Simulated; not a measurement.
# PrO2, a composed functional: a self-consistent calculation at fixed positions

Program: an electronic-structure code (development build), plane waves with its own PAW datasets. The cell is a crystal's, with a point defect. It was generated, and needn't be a real material.

## Input

Lengths are in Å, energies in eV and positions fractional. Keys for the starting density, mixing and convergence are left out.

```yaml
crystal:
  lattice:
    - [1.908953, 3.181666, -0.116166]
    - [-1.884885, 3.16777, -0.054257]
    - [-0.10207, -2.26595, 5.828958]
  atoms:
    - { symbol: Pr, position: [0.492193, 0.516047, 0.517869], spin: 2.0 }
    - { symbol: O, position: [0.127516, 0.090403, 0.312144], spin: 0.0 }
    - { symbol: O, position: [0.860688, 0.91623, 0.675493], spin: 0.0 }
kpoints:
  mp_grid: { grid: [6, 6, 3], shift: [0, 0, 0] }
magnetization:
  spin_polarized: true
scf:
  occupations: { method: fermi_dirac }
hamiltonian:
  pseudopotentials: { kind: paw }
  xc:
    exchange: hjs_pbesol
    correlation: pbesol
    exx: { coeff: 0.348, omega: 0.227 }
basis:
  ecutwfc: 420
```

## Result

- Free energy: -8009.1606 eV per cell, -2669.7202 eV per atom (its zero depends on the PAW datasets)
- Energy extrapolated to zero smearing: -8009.1606 eV per cell
- Valence electrons: 25
- k-points at the start of the run: 56
- Spin: collinear
- Total spin moment of the cell: about 1.0 μB

Electrons near each atom are the smooth valence density's integral over a sphere (radii in Å: Pr 1.40, O 0.95). The spheres may overlap, only waves up to 11 Å⁻¹ are summed, and the values aren't ionic charges. The spin moments are the program's own, from other spheres that don't overlap.

| Atom | Electrons | Spin moment, μB |
|---|---|---|
| Pr 1 | 10.24 | 1.34 |
| O 2 | 5.55 | -0.30 |
| O 3 | 5.65 | -0.17 |

Long-wave Fourier components of the smooth valence density, as its integral over the cell times exp(-iG·r), in electrons:

| h k l | d, Å | Re | Im |
|---|---|---|---|
| 0 0 1 | 5.764 | -14.4 | 0.86 |
| 0 1 0 | 3.191 | 2.31 | 0.43 |
| 1 0 0 | 3.176 | 0.51 | -0.04 |
| 1 1 -1 | 3.149 | 1.99 | -0.56 |
| 1 0 -1 | 3.110 | 9.37 | 0.88 |
| 0 1 -1 | 3.038 | 6.59 | -0.04 |
| 1 1 0 | 2.928 | 6.84 | -0.22 |
| 0 0 2 | 2.882 | -0.51 | -1.64 |
| 1 1 -2 | 2.624 | -2.70 | 1.18 |
| 0 1 1 | 2.597 | -2.50 | -1.02 |
| 1 0 1 | 2.539 | -3.44 | -0.81 |
| 1 0 -2 | 2.441 | -11.4 | -0.79 |
| 0 1 -2 | 2.366 | -10.6 | 0.21 |
| 1 1 1 | 2.279 | -10.1 | 0.19 |

This state isn't known to be the ground state. An open f shell has many self-consistent states, and a run often ends in a higher one.
